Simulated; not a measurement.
# MoCl6RuSr2, r2SCAN with spin-orbit coupling: a self-consistent calculation at fixed positions

Program: an electronic-structure code (development build), plane waves with its own PAW datasets. The cell is a known structure type with other elements put in, then strained and with its atoms displaced. It was generated, and needn't be a real material.

## Input

Lengths are in Å, energies in eV and positions fractional. Keys for the starting density, mixing and convergence are left out.

```yaml
crystal:
  lattice:
    - [-0.0111, 4.765476, 4.805262]
    - [4.908968, -0.064678, 4.85884]
    - [4.868723, 4.77881, -0.024434]
  atoms:
    - { symbol: Mo, position: [0.004687, 0.018073, 0.991236] }
    - { symbol: Cl, position: [0.741398, 0.252042, 0.219544] }
    - { symbol: Cl, position: [0.226914, 0.755516, 0.257573] }
    - { symbol: Cl, position: [0.235691, 0.76233, 0.744957] }
    - { symbol: Cl, position: [0.787366, 0.240075, 0.756783] }
    - { symbol: Cl, position: [0.231968, 0.24054, 0.764814] }
    - { symbol: Cl, position: [0.720731, 0.772885, 0.246743] }
    - { symbol: Ru, position: [0.483684, 0.512815, 0.495935] }
    - { symbol: Sr, position: [0.234152, 0.229758, 0.260166] }
    - { symbol: Sr, position: [0.738733, 0.757785, 0.747629] }
kpoints:
  mp_grid: { grid: [3, 3, 3], shift: [0.0, 0.5, 0.0] }
magnetization:
  noncollinear: true
  spin_orbit: true
scf:
  occupations: { method: fermi_dirac }
hamiltonian:
  pseudopotentials: { kind: paw_fr }
  xc: r2scan
basis:
  ecutwfc: 500
```

## Result

- Free energy: -24456.0569 eV per cell, -2445.6057 eV per atom (its zero depends on the PAW datasets)
- Energy extrapolated to zero smearing: -24455.8685 eV per cell
- Valence electrons: 92
- k-points at the start of the run: 14
- Spin: spinor wavefunctions, with every site's spin moment under 0.01 μB

Electrons near each atom are the smooth valence density's integral over a sphere (radii in Å: Mo 1.40, Cl 1.28, Ru 1.40, Sr 1.40). The spheres may overlap, only waves up to 11 Å⁻¹ are summed, and the values aren't ionic charges.

| Atom | Electrons |
|---|---|
| Mo 1 | 13.35 |
| Cl 2 | 6.40 |
| Cl 3 | 6.42 |
| Cl 4 | 6.36 |
| Cl 5 | 6.47 |
| Cl 6 | 6.48 |
| Cl 7 | 6.34 |
| Ru 8 | 15.11 |
| Sr 9 | 7.87 |
| Sr 10 | 7.86 |

Long-wave Fourier components of the smooth valence density, as its integral over the cell times exp(-iG·r), in electrons:

| h k l | d, Å | Re | Im |
|---|---|---|---|
| 0 1 0 | 5.658 | 1.30 | -0.23 |
| 0 0 1 | 5.596 | -1.19 | 0.37 |
| 1 0 0 | 5.575 | 0.15 | -1.86 |
| 1 1 1 | 5.558 | -0.28 | -1.70 |
| 0 1 1 | 4.894 | 21.3 | -3.49 |
| 1 1 0 | 4.844 | 21.3 | -4.18 |
| 1 0 1 | 4.804 | 21.0 | 5.26 |
| 1 2 1 | 3.453 | 21.6 | -2.22 |
| 1 -1 0 | 3.446 | 21.7 | 4.25 |
| 0 1 -1 | 3.439 | 21.6 | -3.71 |
| 1 0 -1 | 3.433 | 21.7 | 0.01 |
| 1 1 2 | 3.410 | 22.2 | 0.51 |
| 2 1 1 | 3.384 | 21.7 | 3.34 |
| 0 2 1 | 2.961 | -2.46 | -0.27 |

A later search on this cell and these settings reached a lower state, so the state above isn't the ground state.
